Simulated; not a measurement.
# LuTl2, a composed functional: a self-consistent calculation at fixed positions

Program: an electronic-structure code (development build), plane waves with its own PAW datasets. The cell is a known structure type with other elements put in, then strained and with its atoms displaced. It was generated, and needn't be a real material.

## Input

Lengths are in Å, energies in eV and positions fractional. Keys for the starting density, mixing and convergence are left out.

```yaml
crystal:
  lattice:
    - [4.592958, -0.056351, -0.113323]
    - [-2.34528, 3.979004, 0.106492]
    - [-0.112514, 0.057129, 4.620904]
  atoms:
    - { symbol: Lu, position: [0.97166, 0.977641, 0.005337] }
    - { symbol: Tl, position: [0.353865, 0.667574, 0.559339] }
    - { symbol: Tl, position: [0.676365, 0.375721, 0.484451] }
kpoints:
  mp_grid: { grid: [5, 5, 4], shift: [0.0, 0.5, 0.0] }
magnetization:
  spin_polarized: false
scf:
  occupations: { method: fermi_dirac }
  lower_state_search: "off"
hamiltonian:
  pseudopotentials: { kind: paw }
  xc:
    exchange: { pbe: { weight: 1.0, kappa: 0.576, mu: 0.2295 } }
    correlation: lda
basis:
  ecutwfc: 420
```

## Result

- Free energy: -37906.3276 eV per cell, -12635.4425 eV per atom (its zero depends on the PAW datasets)
- Energy extrapolated to zero smearing: -37906.3036 eV per cell
- Valence electrons: 51
- k-points at the start of the run: 51
- Spin: not polarised

Electrons near each atom are the smooth valence density's integral over a sphere (radii in Å: Lu 1.40, Tl 1.40). The spheres may overlap, only waves up to 11 Å⁻¹ are summed, and the values aren't ionic charges.

| Atom | Electrons |
|---|---|
| Lu 1 | 22.70 |
| Tl 2 | 11.62 |
| Tl 3 | 11.61 |

Long-wave Fourier components of the smooth valence density, as its integral over the cell times exp(-iG·r), in electrons:

| h k l | d, Å | Re | Im |
|---|---|---|---|
| 0 0 1 | 4.616 | 1.97 | 1.90 |
| 1 -1 0 | 4.009 | 13.3 | 0.48 |
| 0 1 0 | 3.949 | 8.63 | 4.22 |
| 1 0 0 | 3.927 | 9.84 | 4.36 |
| 1 -1 -1 | 3.112 | 25.4 | 2.68 |
| 0 1 1 | 3.037 | 22.6 | 0.33 |
| 1 0 -1 | 3.036 | 21.3 | 3.82 |
| 0 1 -1 | 2.966 | 27.3 | 2.95 |
| 1 0 1 | 2.948 | 26.1 | 0.22 |
| 1 -1 1 | 2.948 | 18.5 | -0.08 |
| 0 0 2 | 2.308 | 22.5 | -3.29 |
| 1 -2 0 | 2.307 | 23.4 | 0.15 |
| 2 -1 0 | 2.294 | 23.4 | 2.55 |
| 1 1 0 | 2.260 | 22.4 | 2.28 |

This state isn't known to be the ground state.
